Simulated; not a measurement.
# Ta2Se6Fe2, LDA: a self-consistent calculation at fixed positions

Program: an electronic-structure code (development build), plane waves with its own PAW datasets. The cell is a known structure type with other elements put in, at an estimated volume. It was generated, and needn't be a real material.

## Input

Lengths are in Å, energies in eV and positions fractional. Keys for the starting density, mixing and convergence are left out.

```yaml
crystal:
  lattice:
    - [6.868063, 0.0, 0.0]
    - [0.0, 3.361243, 0.0]
    - [-3.032917, 0.0, 8.728976]
  atoms:
    - { symbol: Ta, position: [0.3339, 0.3443, 0.30055] }
    - { symbol: Ta, position: [0.6661, 0.8443, 0.69945] }
    - { symbol: Se, position: [0.9392, 0.362, 0.1864] }
    - { symbol: Se, position: [0.0608, 0.862, 0.8136] }
    - { symbol: Se, position: [0.4835, 0.863, 0.1588] }
    - { symbol: Se, position: [0.5165, 0.363, 0.8412] }
    - { symbol: Se, position: [0.7177, 0.367, 0.497] }
    - { symbol: Se, position: [0.2823, 0.867, 0.503] }
    - { symbol: Fe, position: [0.1151, 0.863, 0.0891] }
    - { symbol: Fe, position: [0.8849, 0.363, 0.9109] }
kpoints:
  mp_grid: { grid: [3, 5, 2], shift: [0.5, 0.0, 0.0] }
magnetization:
  spin_polarized: false
scf:
  occupations: { method: fermi_dirac }
  lower_state_search: "off"
hamiltonian:
  pseudopotentials: { kind: paw }
  xc: lda
basis:
  ecutwfc: 420
```

## Result

- Free energy: -60510.4219 eV per cell, -6051.0422 eV per atom (its zero depends on the PAW datasets)
- Energy extrapolated to zero smearing: -60510.2872 eV per cell
- Valence electrons: 154
- k-points at the start of the run: 12
- Spin: not polarised

Electrons near each atom are the smooth valence density's integral over a sphere (radii in Å: Ta 1.40, Se 1.40, Fe 1.40). The spheres may overlap, only waves up to 11 Å⁻¹ are summed, and the values aren't ionic charges.

| Atom | Electrons |
|---|---|
| Ta 1 | 11.40 |
| Ta 2 | 11.40 |
| Se 3 | 15.13 |
| Se 4 | 15.13 |
| Se 5 | 15.15 |
| Se 6 | 15.15 |
| Se 7 | 15.12 |
| Se 8 | 15.12 |
| Fe 9 | 16.13 |
| Fe 10 | 16.13 |

Long-wave Fourier components of the smooth valence density, as its integral over the cell times exp(-iG·r), in electrons:

| h k l | d, Å | Re | Im |
|---|---|---|---|
| 0 0 1 | 8.729 | 16.4 | 0.00 |
| 1 0 0 | 6.488 | 3.20 | 0.00 |
| 1 0 -1 | 6.288 | 42.9 | 0.00 |
| 1 0 1 | 4.542 | 3.05 | 0.00 |
| 0 0 2 | 4.364 | -5.69 | 0.00 |
| 1 0 -2 | 4.341 | 8.02 | 0.00 |
| 2 0 -1 | 3.430 | 27.3 | 0.00 |
| 2 0 0 | 3.244 | 13.7 | 0.00 |
| 1 0 2 | 3.171 | -0.42 | 0.00 |
| 2 0 -2 | 3.144 | -21.6 | 0.00 |
| 0 1 1 | 3.137 | -3.14 | 0.48 |
| 0 1 -1 | 3.137 | 3.14 | -0.48 |
| 1 0 -3 | 3.056 | 10.2 | 0.00 |
| 1 1 0 | 2.985 | 25.8 | -24.6 |

This state isn't known to be the ground state.
